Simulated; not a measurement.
# NaCl, PBE: a self-consistent calculation at fixed positions

Program: an electronic-structure code (development build), plane waves with its own PAW datasets. The cell matches entry 9006384 of the Crystallography Open Database, at 1.033 times its volume per atom.

## Input

Lengths are in Å, energies in eV and positions fractional. Keys for the starting density, mixing and convergence are left out.

```yaml
crystal:
  lattice:
    - [0.0, 2.91853945, 2.91853945]
    - [2.91853945, 0.0, 2.91853945]
    - [2.91853945, 2.91853945, 0.0]
  atoms:
    - { symbol: Na, position: [0.0, 0.0, 0.0] }
    - { symbol: Cl, position: [0.5, 0.5, 0.5] }
kpoints:
  mp_grid: { grid: [5, 5, 5], shift: [0.0, 0.0, 0.0] }
magnetization:
  spin_polarized: false
scf:
  occupations: { method: fermi_dirac }
  lower_state_search: "off"
hamiltonian:
  pseudopotentials: { kind: paw }
  xc: pbe
basis:
  ecutwfc: 420
```

## Result

- Free energy: -2569.5377 eV per cell, -1284.7688 eV per atom (its zero depends on the PAW datasets)
- Energy extrapolated to zero smearing: -2569.5377 eV per cell
- Valence electrons: 16
- k-points at the start of the run: 10
- Spin: not polarised

Electrons near each atom are the smooth valence density's integral over a sphere (radii in Å: Na 1.40, Cl 1.28). The spheres may overlap, only waves up to 11 Å⁻¹ are summed, and the values aren't ionic charges.

| Atom | Electrons |
|---|---|
| Na 1 | 8.19 |
| Cl 2 | 6.22 |

Long-wave Fourier components of the smooth valence density, as its integral over the cell times exp(-iG·r), in electrons:

| h k l | d, Å | Re | Im |
|---|---|---|---|
| 0 0 1 | 3.370 | 2.80 | 0.00 |
| 0 1 0 | 3.370 | 2.80 | 0.00 |
| 1 0 0 | 3.370 | 2.80 | 0.00 |
| 1 1 1 | 3.370 | 2.80 | 0.00 |
| 0 1 1 | 2.918 | 9.98 | 0.00 |
| 1 0 1 | 2.918 | 9.98 | 0.00 |
| 1 1 0 | 2.918 | 9.98 | 0.00 |
| 0 1 -1 | 2.064 | 6.98 | 0.00 |
| 1 0 -1 | 2.064 | 6.98 | 0.00 |
| 1 1 2 | 2.064 | 6.98 | 0.00 |
| 1 2 1 | 2.064 | 6.98 | 0.00 |
| 1 -1 0 | 2.064 | 6.98 | 0.00 |
| 2 1 1 | 2.064 | 6.98 | 0.00 |
| 0 1 2 | 1.760 | 4.02 | 0.00 |

This state isn't known to be the ground state.
